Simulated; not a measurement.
# H8Cl2N4Zn, PBE: a self-consistent calculation at fixed positions

Program: an electronic-structure code (development build), plane waves with its own PAW datasets. The cell is disordered. It was generated, and needn't be a real material.

## Input

Lengths are in Å, energies in eV and positions fractional. Keys for the starting density, mixing and convergence are left out.

```yaml
crystal:
  lattice:
    - [5.470152, -0.301889, 0.177576]
    - [0.462716, 5.923851, -0.027389]
    - [1.33105, -0.610275, 5.028315]
  atoms:
    - { symbol: H, position: [0.071948, 0.882903, 0.484904] }
    - { symbol: H, position: [0.792346, 0.209588, 0.245384] }
    - { symbol: H, position: [0.765449, 0.934161, 0.901297] }
    - { symbol: H, position: [0.487873, 0.034226, 0.107206] }
    - { symbol: Cl, position: [0.725993, 0.853976, 0.335522] }
    - { symbol: Cl, position: [0.051652, 0.470999, 0.334221] }
    - { symbol: "N", position: [0.416552, 0.700068, 0.931794] }
    - { symbol: "N", position: [0.050698, 0.697412, 0.787931] }
    - { symbol: "N", position: [0.634475, 0.355831, 0.675936] }
    - { symbol: "N", position: [0.562387, 0.419403, 0.141613] }
    - { symbol: H, position: [0.476994, 0.197484, 0.412921] }
    - { symbol: H, position: [0.183914, 0.10321, 0.31076] }
    - { symbol: H, position: [0.369094, 0.483281, 0.530613] }
    - { symbol: H, position: [0.353204, 0.714411, 0.334911] }
    - { symbol: Zn, position: [0.091182, 0.211114, 0.793742] }
kpoints:
  mp_grid: { grid: [4, 3, 4], shift: [0.0, 0.5, 0.5] }
magnetization:
  spin_polarized: false
scf:
  occupations: { method: fermi_dirac }
  lower_state_search: "off"
hamiltonian:
  pseudopotentials: { kind: paw }
  xc: pbe
basis:
  ecutwfc: 420
```

## Result

- Free energy: -7110.4599 eV per cell, -474.0307 eV per atom (its zero depends on the PAW datasets)
- Energy extrapolated to zero smearing: -7110.3421 eV per cell
- Valence electrons: 54
- k-points at the start of the run: 24
- Spin: not polarised

Electrons near each atom are the smooth valence density's integral over a sphere (radii in Å: H 0.66, Cl 1.28, N 1.02, Zn 1.40). The spheres may overlap, only waves up to 11 Å⁻¹ are summed, and the values aren't ionic charges.

| Atom | Electrons |
|---|---|
| H 1 | 0.43 |
| H 2 | 0.43 |
| H 3 | 0.42 |
| H 4 | 0.43 |
| Cl 5 | 6.04 |
| Cl 6 | 6.01 |
| N 7 | 4.07 |
| N 8 | 4.14 |
| N 9 | 4.12 |
| N 10 | 4.15 |
| H 11 | 0.42 |
| H 12 | 0.47 |
| H 13 | 0.41 |
| H 14 | 0.39 |
| Zn 15 | 10.63 |

Long-wave Fourier components of the smooth valence density, as its integral over the cell times exp(-iG·r), in electrons:

| h k l | d, Å | Re | Im |
|---|---|---|---|
| 0 1 0 | 5.903 | -6.68 | -4.54 |
| 1 0 0 | 5.236 | 5.27 | -1.35 |
| 0 0 1 | 4.979 | 1.29 | 4.35 |
| 1 0 1 | 4.296 | 4.48 | 4.25 |
| 0 1 -1 | 4.036 | -6.54 | -1.03 |
| 1 1 0 | 4.028 | -0.30 | -2.92 |
| 1 -1 0 | 3.815 | 4.52 | 5.73 |
| 0 1 1 | 3.611 | 5.92 | 1.98 |
| 1 -1 1 | 3.563 | 1.98 | 5.53 |
| 1 1 1 | 3.390 | 11.5 | -0.18 |
| 1 0 -1 | 3.171 | -8.64 | -10.1 |
| 0 2 0 | 2.951 | -8.92 | 2.06 |
| 1 1 -1 | 2.924 | -2.72 | -7.93 |
| 1 -1 -1 | 2.679 | 2.20 | -0.69 |

This state isn't known to be the ground state.
